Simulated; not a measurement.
# O, r2SCAN: a self-consistent calculation at fixed positions

Program: an electronic-structure code (development build), plane waves with its own PAW datasets. The system is an isolated atom, molecule or cluster in a periodic box.

## Input

Lengths are in Å, energies in eV and positions fractional. Keys for the starting density, mixing and convergence are left out.

```yaml
crystal:
  lattice:
    - [11.256219, 0.0, 0.0]
    - [0.0, 9.428131, 0.0]
    - [0.0, 0.0, 10.411015]
  atoms:
    - { symbol: O, position: [0.174659, 0.989978, 0.178281] }
kpoints:
  mp_grid: { grid: [1, 1, 1], shift: [0.0, 0.0, 0.0] }
magnetization:
  spin_polarized: false
scf:
  occupations: { method: fermi_dirac, width: 0.0138 }
  lower_state_search: "off"
hamiltonian:
  pseudopotentials: { kind: paw }
  xc: r2scan
basis:
  ecutwfc: 500
```

## Result

- Free energy: -560.3150 eV per cell, -560.3150 eV per atom (its zero depends on the PAW datasets)
- Energy extrapolated to zero smearing: -560.2887 eV per cell
- Valence electrons: 6
- k-points at the start of the run: 1
- Spin: not polarised

Electrons near each atom are the smooth valence density's integral over a sphere (radii in Å: O 0.95). The spheres may overlap, only waves up to 11 Å⁻¹ are summed, and the values aren't ionic charges.

| Atom | Electrons |
|---|---|
| O 1 | 5.02 |

Long-wave Fourier components of the smooth valence density, as its integral over the cell times exp(-iG·r), in electrons:

| h k l | d, Å | Re | Im |
|---|---|---|---|
| 1 0 0 | 11.256 | 2.66 | -5.19 |
| 0 0 1 | 10.411 | 2.53 | -5.23 |
| 0 1 0 | 9.428 | 5.76 | 0.36 |
| 1 0 1 | 7.643 | -3.41 | -4.51 |
| 1 0 -1 | 7.643 | 5.65 | 0.13 |
| 1 1 0 | 7.228 | 2.87 | -4.83 |
| 1 -1 0 | 7.228 | 2.24 | -5.15 |
| 0 1 1 | 6.988 | 2.74 | -4.87 |
| 0 1 -1 | 6.988 | 2.11 | 5.17 |
| 1 1 1 | 5.937 | -3.00 | -4.54 |
| 1 1 -1 | 5.937 | 5.42 | 0.47 |
| 1 -1 1 | 5.937 | -3.54 | -4.12 |
| 1 -1 -1 | 5.937 | 5.44 | -0.22 |
| 2 0 0 | 5.628 | -3.15 | -4.37 |

This state isn't known to be the ground state.
